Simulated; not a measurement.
# SeBr2F3, r2SCAN: a self-consistent calculation at fixed positions

Program: an electronic-structure code (development build), plane waves with its own PAW datasets. The system is an isolated atom, molecule or cluster in a periodic box.

## Input

Lengths are in Å, energies in eV and positions fractional. Keys for the starting density, mixing and convergence are left out.

```yaml
crystal:
  lattice:
    - [11.196619, 0.0, 0.0]
    - [0.0, 11.201357, 0.0]
    - [0.0, 0.0, 11.208054]
  atoms:
    - { symbol: Se, position: [0.495545322, 0.436956855, 0.469911183] }
    - { symbol: Br, position: [0.488586483, 0.344398395, 0.655807391] }
    - { symbol: Br, position: [0.520206814, 0.655601605, 0.458850313] }
    - { symbol: F, position: [0.478926625, 0.360909357, 0.344192609] }
    - { symbol: F, position: [0.344544122, 0.458663933, 0.473448387] }
    - { symbol: F, position: [0.655455878, 0.42295893, 0.462810047] }
kpoints:
  mp_grid: { grid: [1, 1, 1], shift: [0.0, 0.0, 0.0] }
magnetization:
  spin_polarized: true
scf:
  occupations: { method: fermi_dirac, width: 0.0266 }
hamiltonian:
  pseudopotentials: { kind: paw }
  xc: r2scan
basis:
  ecutwfc: 500
```

## Result

- Free energy: -13489.2501 eV per cell, -2248.2084 eV per atom (its zero depends on the PAW datasets)
- Energy extrapolated to zero smearing: -13489.2501 eV per cell
- Valence electrons: 51
- k-points at the start of the run: 1
- Spin: collinear
- Total spin moment of the cell: about 1.0 μB

Electrons near each atom are the smooth valence density's integral over a sphere (radii in Å: Se 1.40, Br 1.40, F 0.96). The spheres may overlap, only waves up to 11 Å⁻¹ are summed, and the values aren't ionic charges. The spin moments are the program's own, from other spheres that don't overlap.

| Atom | Electrons | Spin moment, μB |
|---|---|---|
| Se 1 | 16.81 | 0.08 |
| Br 2 | 6.04 | 0.18 |
| Br 3 | 5.98 | 0.24 |
| F 4 | 6.80 | 0.05 |
| F 5 | 6.79 | 0.06 |
| F 6 | 6.73 | 0.10 |

Long-wave Fourier components of the smooth valence density, as its integral over the cell times exp(-iG·r), in electrons:

| h k l | d, Å | Re | Im |
|---|---|---|---|
| 0 0 1 | 11.208 | -42.4 | -7.58 |
| 0 1 0 | 11.201 | -38.7 | -16.1 |
| 1 0 0 | 11.197 | -42.7 | -0.93 |
| 0 1 1 | 7.923 | 32.5 | 17.8 |
| 0 1 -1 | 7.923 | 34.2 | 4.49 |
| 1 0 1 | 7.921 | 35.0 | 6.73 |
| 1 0 -1 | 7.921 | 34.7 | -5.87 |
| 1 1 0 | 7.919 | 31.0 | 14.6 |
| 1 -1 0 | 7.919 | 32.3 | -12.3 |
| 1 1 1 | 6.468 | -26.0 | -15.1 |
| 1 1 -1 | 6.468 | -27.3 | -4.37 |
| 1 -1 1 | 6.468 | -27.6 | 2.43 |
| 1 -1 -1 | 6.468 | -26.3 | 13.5 |
| 0 0 2 | 5.604 | 25.0 | 13.7 |

This state isn't known to be the ground state.
